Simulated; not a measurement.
# Au2Y2, a composed functional: a self-consistent calculation at fixed positions

Program: an electronic-structure code (development build), plane waves with its own PAW datasets. The cell is strained, with displaced atoms. It was generated, and needn't be a real material.

## Input

Lengths are in Å, energies in eV and positions fractional. Keys for the starting density, mixing and convergence are left out.

```yaml
crystal:
  lattice:
    - [7.071751, 0.015279, -0.051008]
    - [0.00764, 3.558437, -0.011313]
    - [-0.025504, -0.011313, 3.541637]
  atoms:
    - { symbol: Au, position: [0.008524, 0.011726, 0.008491] }
    - { symbol: Au, position: [0.498623, 0.99584, 0.990165] }
    - { symbol: "Y", position: [0.248976, 0.505904, 0.523004] }
    - { symbol: "Y", position: [0.753097, 0.515193, 0.484733] }
kpoints:
  mp_grid: { grid: [3, 5, 5], shift: [0.5, 0.5, 0.0] }
magnetization:
  spin_polarized: false
scf:
  occupations: { method: fermi_dirac, width: 0.0209 }
  lower_state_search: "off"
hamiltonian:
  pseudopotentials: { kind: paw }
  xc: { exchange: pbe, correlation: vwn5 }
basis:
  ecutwfc: 420
```

## Result

- Free energy: -34275.4122 eV per cell, -8568.8530 eV per atom (its zero depends on the PAW datasets)
- Energy extrapolated to zero smearing: -34275.4095 eV per cell
- Valence electrons: 60
- k-points at the start of the run: 38
- Spin: not polarised

Electrons near each atom are the smooth valence density's integral over a sphere (radii in Å: Au 1.40, Y 1.40). The spheres may overlap, only waves up to 11 Å⁻¹ are summed, and the values aren't ionic charges.

| Atom | Electrons |
|---|---|
| Au 1 | 18.00 |
| Au 2 | 17.98 |
| Y 3 | 8.93 |
| Y 4 | 8.90 |

Long-wave Fourier components of the smooth valence density, as its integral over the cell times exp(-iG·r), in electrons:

| h k l | d, Å | Re | Im |
|---|---|---|---|
| 1 0 0 | 7.071 | 0.22 | -1.08 |
| 0 1 0 | 3.558 | 14.3 | 0.20 |
| 0 0 1 | 3.541 | 14.4 | 0.42 |
| 2 0 0 | 3.536 | 14.3 | -1.04 |
| 1 0 -1 | 3.185 | -1.47 | 0.65 |
| 1 1 0 | 3.184 | -0.57 | -1.96 |
| 1 -1 0 | 3.173 | 0.18 | 0.49 |
| 1 0 1 | 3.148 | 1.15 | -2.21 |
| 2 0 -1 | 2.520 | 27.9 | -0.87 |
| 0 1 -1 | 2.518 | 27.8 | -0.90 |
| 2 1 0 | 2.513 | 27.7 | -1.99 |
| 2 -1 0 | 2.503 | 27.7 | 0.03 |
| 0 1 1 | 2.502 | 27.5 | -1.12 |
| 2 0 1 | 2.484 | 27.3 | -1.08 |

This state isn't known to be the ground state.
